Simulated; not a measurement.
# As4Pa2, a composed functional: a self-consistent calculation at fixed positions

Program: an electronic-structure code (development build), plane waves with its own PAW datasets. The cell matches entry 8000223 of the Crystallography Open Database, at 0.973 times its volume per atom.

## Input

Lengths are in Å, energies in eV and positions fractional. Keys for the starting density, mixing and convergence are left out.

```yaml
crystal:
  lattice:
    - [3.932187, 0.0, 0.0]
    - [0.0, 3.932187, 0.0]
    - [0.0, 0.0, 8.053649]
  atoms:
    - { symbol: As, position: [0.0, 0.5, 0.33] }
    - { symbol: As, position: [0.5, 0.0, 0.67] }
    - { symbol: As, position: [0.0, 0.0, 0.0] }
    - { symbol: As, position: [0.5, 0.5, 0.0] }
    - { symbol: Pa, position: [0.0, 0.5, 0.735] }
    - { symbol: Pa, position: [0.5, 0.0, 0.265] }
kpoints:
  mp_grid: { grid: [3, 3, 2], shift: [0, 0, 0] }
magnetization:
  spin_polarized: false
scf:
  occupations: { method: fermi_dirac }
hamiltonian:
  pseudopotentials: { kind: paw }
  xc:
    exchange: pbe
    correlation: pbe
    exx: { coeff: 0.144, omega: 0.301 }
basis:
  ecutwfc: 420
```

## Result

The hybrid ran on the mesh above. Its free energy and density were then corrected to a 5×5×3 mesh, by adding the change that a PBE run showed between the two meshes.

- Free energy: -46729.0487 eV per cell, -7788.1748 eV per atom (its zero depends on the PAW datasets)
- Valence electrons: 86
- k-points at the start of the run: 6
- Spin: not polarised

Electrons near each atom are the smooth valence density's integral over a sphere (radii in Å: As 1.40, Pa 1.40). The spheres may overlap, only waves up to 11 Å⁻¹ are summed, and the values aren't ionic charges.

| Atom | Electrons |
|---|---|
| As 1 | 14.35 |
| As 2 | 14.35 |
| As 3 | 14.28 |
| As 4 | 14.28 |
| Pa 5 | 9.75 |
| Pa 6 | 9.75 |

Long-wave Fourier components of the smooth valence density, as its integral over the cell times exp(-iG·r), in electrons:

| h k l | d, Å | Re | Im |
|---|---|---|---|
| 0 0 1 | 8.054 | 12.5 | 0.00 |
| 0 0 2 | 4.027 | -3.15 | 0.00 |
| 0 1 1 | 3.534 | 0.00 | 7.56 |
| 0 1 -1 | 3.534 | 0.00 | -7.56 |
| 1 0 1 | 3.534 | 0.00 | -7.56 |
| 1 0 -1 | 3.534 | 0.00 | 7.56 |
| 0 1 2 | 2.813 | 0.00 | -15.0 |
| 0 1 -2 | 2.813 | 0.00 | 15.0 |
| 1 0 2 | 2.813 | 0.00 | 15.0 |
| 1 0 -2 | 2.813 | 0.00 | -15.0 |
| 1 1 0 | 2.780 | -7.86 | 0.00 |
| 1 -1 0 | 2.780 | -7.86 | 0.00 |
| 0 0 3 | 2.684 | 39.1 | 0.00 |
| 1 1 1 | 2.628 | 27.7 | 0.00 |

This state isn't known to be the ground state.
